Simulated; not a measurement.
# H3Al6, BLYP: a self-consistent calculation at fixed positions

Program: an electronic-structure code (development build), plane waves with its own PAW datasets. The cell is a known structure type with other elements put in, then strained and with its atoms displaced. It was generated, and needn't be a real material.

## Input

Lengths are in Å, energies in eV and positions fractional. Keys for the starting density, mixing and convergence are left out.

```yaml
crystal:
  lattice:
    - [4.175971, 0.055263, 0.065029]
    - [-2.040126, 3.857807, -0.050054]
    - [0.090583, -0.028211, 5.862647]
  atoms:
    - { symbol: H, position: [0.553598, 0.491451, 0.219292] }
    - { symbol: H, position: [0.021796, 0.578306, 0.771228] }
    - { symbol: H, position: [0.447218, 0.998803, 0.530925] }
    - { symbol: Al, position: [0.860398, 0.184725, 0.150244] }
    - { symbol: Al, position: [0.591356, 0.801241, 0.812918] }
    - { symbol: Al, position: [0.800785, 0.581407, 0.533778] }
    - { symbol: Al, position: [0.18382, 0.822227, 0.110026] }
    - { symbol: Al, position: [0.365887, 0.229997, 0.849253] }
    - { symbol: Al, position: [0.107353, 0.285844, 0.503389] }
kpoints:
  mp_grid: { grid: [5, 5, 3], shift: [0.5, 0.5, 0.0] }
magnetization:
  spin_polarized: false
scf:
  occupations: { method: fermi_dirac }
  lower_state_search: "off"
hamiltonian:
  pseudopotentials: { kind: paw }
  xc: blyp
basis:
  ecutwfc: 420
```

## Result

- Free energy: -3282.7581 eV per cell, -364.7509 eV per atom (its zero depends on the PAW datasets)
- Energy extrapolated to zero smearing: -3282.7232 eV per cell
- Valence electrons: 21
- k-points at the start of the run: 38
- Spin: not polarised

Electrons near each atom are the smooth valence density's integral over a sphere (radii in Å: H 0.66, Al 1.40). The spheres may overlap, only waves up to 11 Å⁻¹ are summed, and the values aren't ionic charges.

| Atom | Electrons |
|---|---|
| H 1 | 0.61 |
| H 2 | 0.69 |
| H 3 | 0.62 |
| Al 4 | 2.58 |
| Al 5 | 2.79 |
| Al 6 | 2.76 |
| Al 7 | 2.58 |
| Al 8 | 2.80 |
| Al 9 | 2.65 |

Long-wave Fourier components of the smooth valence density, as its integral over the cell times exp(-iG·r), in electrons:

| h k l | d, Å | Re | Im |
|---|---|---|---|
| 0 0 1 | 5.860 | 0.12 | 1.23 |
| 0 1 0 | 3.884 | -0.50 | -0.32 |
| 1 0 0 | 3.717 | -0.01 | -0.13 |
| 1 -1 0 | 3.638 | -0.26 | -0.48 |
| 0 1 -1 | 3.253 | 1.18 | 0.48 |
| 0 1 1 | 3.223 | -0.20 | 0.28 |
| 1 0 1 | 3.172 | 0.15 | -0.59 |
| 1 -1 1 | 3.136 | 0.28 | -0.26 |
| 1 0 -1 | 3.107 | -0.50 | -0.22 |
| 1 -1 -1 | 3.047 | -0.02 | 0.45 |
| 0 0 2 | 2.930 | -0.27 | -0.72 |
| 0 1 -2 | 2.350 | 1.61 | -0.13 |
| 0 1 2 | 2.328 | 1.56 | -0.34 |
| 1 0 2 | 2.327 | -0.39 | 0.02 |

This state isn't known to be the ground state.
